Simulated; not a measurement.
# F6EuTl2Rh, a composed functional: a self-consistent calculation at fixed positions

Program: an electronic-structure code (development build), plane waves with its own PAW datasets. The cell is a known structure type with other elements put in, then strained and with its atoms displaced. It was generated, and needn't be a real material.

## Input

Lengths are in Å, energies in eV and positions fractional. Keys for the starting density, mixing and convergence are left out.

```yaml
crystal:
  lattice:
    - [-0.047955, 4.410982, 4.281669]
    - [4.320312, -0.174794, 4.408507]
    - [4.197175, 4.414683, -0.051656]
  atoms:
    - { symbol: F, position: [0.763998, 0.232424, 0.228826] }
    - { symbol: F, position: [0.239557, 0.745161, 0.238608] }
    - { symbol: F, position: [0.246571, 0.761606, 0.772401] }
    - { symbol: F, position: [0.792383, 0.245048, 0.753937] }
    - { symbol: F, position: [0.234193, 0.225669, 0.754239] }
    - { symbol: F, position: [0.766541, 0.759735, 0.222369] }
    - { symbol: Eu, position: [0.505281, 0.489117, 0.484622] }
    - { symbol: Tl, position: [0.248958, 0.241552, 0.259064] }
    - { symbol: Tl, position: [0.74188, 0.77706, 0.729307] }
    - { symbol: Rh, position: [0.010661, 0.998573, 0.991107] }
kpoints:
  mp_grid: { grid: [4, 4, 4], shift: [0.5, 0.5, 0.5] }
magnetization:
  spin_polarized: false
scf:
  occupations: { method: fermi_dirac }
  lower_state_search: "off"
hamiltonian:
  pseudopotentials: { kind: paw }
  xc: { exchange: { slater: 0.76, b88: 0.24 }, correlation: lda }
total_charge: -2
basis:
  ecutwfc: 420
```

## Result

- Free energy: -42241.6691 eV per cell, -4224.1669 eV per atom (its zero depends on the PAW datasets)
- Energy extrapolated to zero smearing: -42241.1508 eV per cell
- Valence electrons: 104
- k-points at the start of the run: 32
- Spin: not polarised

Electrons near each atom are the smooth valence density's integral over a sphere (radii in Å: F 0.96, Eu 1.40, Tl 1.40, Rh 1.40). The spheres may overlap, only waves up to 11 Å⁻¹ are summed, and the values aren't ionic charges.

| Atom | Electrons |
|---|---|
| F 1 | 6.75 |
| F 2 | 6.71 |
| F 3 | 6.74 |
| F 4 | 6.71 |
| F 5 | 6.75 |
| F 6 | 6.71 |
| Eu 7 | 15.01 |
| Tl 8 | 11.30 |
| Tl 9 | 11.29 |
| Rh 10 | 16.70 |

Long-wave Fourier components of the smooth valence density, as its integral over the cell times exp(-iG·r), in electrons:

| h k l | d, Å | Re | Im |
|---|---|---|---|
| 0 1 0 | 5.221 | 5.67 | -0.84 |
| 0 0 1 | 5.029 | 2.64 | -0.47 |
| 1 0 0 | 5.027 | 4.47 | -0.74 |
| 1 1 1 | 4.957 | 7.34 | -1.77 |
| 1 0 1 | 4.495 | 20.2 | 0.80 |
| 1 1 0 | 4.368 | 19.9 | -1.34 |
| 0 1 1 | 4.280 | 19.8 | 5.28 |
| 0 1 -1 | 3.197 | 24.8 | -1.69 |
| 1 -1 0 | 3.161 | 24.8 | 0.85 |
| 1 2 1 | 3.082 | 24.3 | -0.59 |
| 2 1 1 | 3.072 | 24.9 | 0.43 |
| 1 1 2 | 3.042 | 24.0 | 5.98 |
| 1 0 -1 | 3.033 | 23.8 | -2.93 |
| 1 -1 1 | 2.756 | -2.87 | -0.29 |

This state isn't known to be the ground state.
